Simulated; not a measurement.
# O4Tl2Al2Si4Ce2Ag4, PBE: a self-consistent calculation at fixed positions

Program: an electronic-structure code (development build), plane waves with its own PAW datasets. The cell is a stack of two films. It was generated, and needn't be a real material.

## Input

Lengths are in Å, energies in eV and positions fractional. Keys for the starting density, mixing and convergence are left out.

```yaml
crystal:
  lattice:
    - [4.871124, 0.02881, -0.065319]
    - [-2.467268, -4.984624, -0.057668]
    - [-0.165717, 0.208227, 12.265792]
  atoms:
    - { symbol: O, position: [0.174973, 0.091205, 0.279204] }
    - { symbol: O, position: [0.503372, 0.237959, 0.09195] }
    - { symbol: O, position: [0.701713, 0.100215, 0.283416] }
    - { symbol: O, position: [0.680578, 0.583491, 0.279567] }
    - { symbol: Tl, position: [0.178651, 0.582927, 0.135701] }
    - { symbol: Tl, position: [0.840978, 0.920941, 0.042736] }
    - { symbol: Al, position: [0.523335, 0.256942, 0.235247] }
    - { symbol: Al, position: [0.850869, 0.920989, 0.318529] }
    - { symbol: Si, position: [0.292001, 0.23931, 0.657057] }
    - { symbol: Si, position: [0.425216, 0.520933, 0.954902] }
    - { symbol: Si, position: [0.960638, 0.550712, 0.42588] }
    - { symbol: Si, position: [0.107864, 0.829903, 0.7251] }
    - { symbol: Ce, position: [0.600166, 0.876398, 0.536564] }
    - { symbol: Ce, position: [0.78172, 0.174829, 0.834395] }
    - { symbol: Ag, position: [0.341886, 0.325746, 0.464384] }
    - { symbol: Ag, position: [0.493094, 0.610973, 0.760625] }
    - { symbol: Ag, position: [0.893783, 0.453503, 0.609912] }
    - { symbol: Ag, position: [0.058073, 0.727159, 0.914301] }
kpoints:
  mp_grid: { grid: [4, 4, 2], shift: [0.5, 0.0, 0.0] }
magnetization:
  spin_polarized: false
scf:
  occupations: { method: fermi_dirac }
  lower_state_search: "off"
hamiltonian:
  pseudopotentials: { kind: paw }
  xc: pbe
basis:
  ecutwfc: 420
```

## Result

- Free energy: -72286.4491 eV per cell, -4015.9138 eV per atom (its zero depends on the PAW datasets)
- Energy extrapolated to zero smearing: -72286.1767 eV per cell
- Valence electrons: 172
- k-points at the start of the run: 16
- Spin: not polarised

Electrons near each atom are the smooth valence density's integral over a sphere (radii in Å: O 0.95, Tl 1.40, Al 1.40, Si 1.40, Ce 1.40, Ag 1.40). The spheres may overlap, only waves up to 11 Å⁻¹ are summed, and the values aren't ionic charges.

| Atom | Electrons |
|---|---|
| O 1 | 5.99 |
| O 2 | 5.60 |
| O 3 | 5.99 |
| O 4 | 5.83 |
| Tl 5 | 11.30 |
| Tl 6 | 11.52 |
| Al 7 | 5.86 |
| Al 8 | 5.95 |
| Si 9 | 3.83 |
| Si 10 | 3.43 |
| Si 11 | 3.26 |
| Si 12 | 3.74 |
| Ce 13 | 9.39 |
| Ce 14 | 9.40 |
| Ag 15 | 18.21 |
| Ag 16 | 18.51 |
| Ag 17 | 18.48 |
| Ag 18 | 18.45 |

Long-wave Fourier components of the smooth valence density, as its integral over the cell times exp(-iG·r), in electrons:

| h k l | d, Å | Re | Im |
|---|---|---|---|
| 0 0 1 | 12.257 | -1.96 | 15.5 |
| 0 0 2 | 6.128 | 4.93 | -1.93 |
| 0 1 0 | 4.968 | -25.2 | 6.56 |
| 0 1 -1 | 4.662 | 29.2 | 43.2 |
| 0 1 1 | 4.548 | -2.34 | 9.54 |
| 1 -1 0 | 4.395 | 5.35 | -0.08 |
| 1 0 0 | 4.350 | 1.48 | 3.65 |
| 1 0 -1 | 4.152 | 22.4 | -1.19 |
| 1 -1 -1 | 4.149 | -3.03 | 5.61 |
| 1 -1 1 | 4.125 | -12.6 | -12.2 |
| 0 0 3 | 4.085 | -9.26 | 4.82 |
| 1 0 1 | 4.049 | 8.46 | 2.24 |
| 0 1 -2 | 3.928 | 8.84 | -14.5 |
| 0 1 2 | 3.794 | -1.10 | 6.99 |

This state isn't known to be the ground state.
